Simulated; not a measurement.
# KPrBi4Os4, PBE: a self-consistent calculation at fixed positions

Program: an electronic-structure code (development build), plane waves with its own PAW datasets. The cell is a crystal's, with a point defect. It was generated, and needn't be a real material.

## Input

Lengths are in Å, energies in eV and positions fractional. Keys for the starting density, mixing and convergence are left out.

```yaml
crystal:
  lattice:
    - [-2.267674, 2.271972, 5.406645]
    - [4.550783, 0.002099, 0.005614]
    - [2.271872, 6.838566, -5.414413]
  atoms:
    - { symbol: K, position: [0.997374, 0.993407, 0.999642] }
    - { symbol: Pr, position: [0.502169, 0.996232, 0.501948] }
    - { symbol: Bi, position: [0.055587, 0.356258, 0.319057] }
    - { symbol: Bi, position: [0.553988, 0.38321, 0.819378] }
    - { symbol: Bi, position: [0.450534, 0.638641, 0.187227] }
    - { symbol: Bi, position: [0.94381, 0.639971, 0.689694] }
    - { symbol: Os, position: [0.121423, 0.242415, 0.616781] }
    - { symbol: Os, position: [0.63295, 0.254071, 0.122635] }
    - { symbol: Os, position: [0.379639, 0.755282, 0.877204] }
    - { symbol: Os, position: [0.880176, 0.730131, 0.380768] }
kpoints:
  mp_grid: { grid: [3, 4, 2], shift: [0.5, 0.0, 0.5] }
magnetization:
  spin_polarized: false
scf:
  occupations: { method: fermi_dirac }
  lower_state_search: "off"
hamiltonian:
  pseudopotentials: { kind: paw }
  xc: pbe
basis:
  ecutwfc: 420
```

## Result

- Free energy: -103589.1595 eV per cell, -10358.9159 eV per atom (its zero depends on the PAW datasets)
- Energy extrapolated to zero smearing: -103588.8810 eV per cell
- Valence electrons: 146
- k-points at the start of the run: 12
- Spin: not polarised

Electrons near each atom are the smooth valence density's integral over a sphere (radii in Å: K 1.40, Pr 1.40, Bi 1.40, Os 1.40). The spheres may overlap, only waves up to 11 Å⁻¹ are summed, and the values aren't ionic charges.

| Atom | Electrons |
|---|---|
| K 1 | 7.93 |
| Pr 2 | 10.36 |
| Bi 3 | 13.33 |
| Bi 4 | 13.30 |
| Bi 5 | 13.25 |
| Bi 6 | 13.26 |
| Os 7 | 14.96 |
| Os 8 | 14.96 |
| Os 9 | 14.95 |
| Os 10 | 14.95 |

Long-wave Fourier components of the smooth valence density, as its integral over the cell times exp(-iG·r), in electrons:

| h k l | d, Å | Re | Im |
|---|---|---|---|
| 0 0 1 | 8.402 | -3.62 | 0.07 |
| 1 0 0 | 5.652 | -1.97 | 1.28 |
| 1 0 -1 | 5.411 | -40.0 | 1.45 |
| 0 0 2 | 4.201 | -11.1 | 1.23 |
| 0 1 0 | 4.199 | -14.0 | 1.21 |
| 1 0 1 | 4.196 | -15.7 | 0.77 |
| 1 -1 -1 | 4.191 | -14.8 | -1.71 |
| 0 1 1 | 4.003 | -3.18 | 1.65 |
| 1 -1 0 | 3.997 | -0.75 | -0.55 |
| 1 0 -2 | 3.913 | -1.45 | -0.22 |
| 0 1 -1 | 3.549 | 0.57 | -0.03 |
| 1 -1 -2 | 3.545 | -2.10 | 0.39 |
| 0 1 2 | 3.221 | 6.18 | -3.83 |
| 1 -1 1 | 3.218 | 6.30 | 1.34 |

This state isn't known to be the ground state.
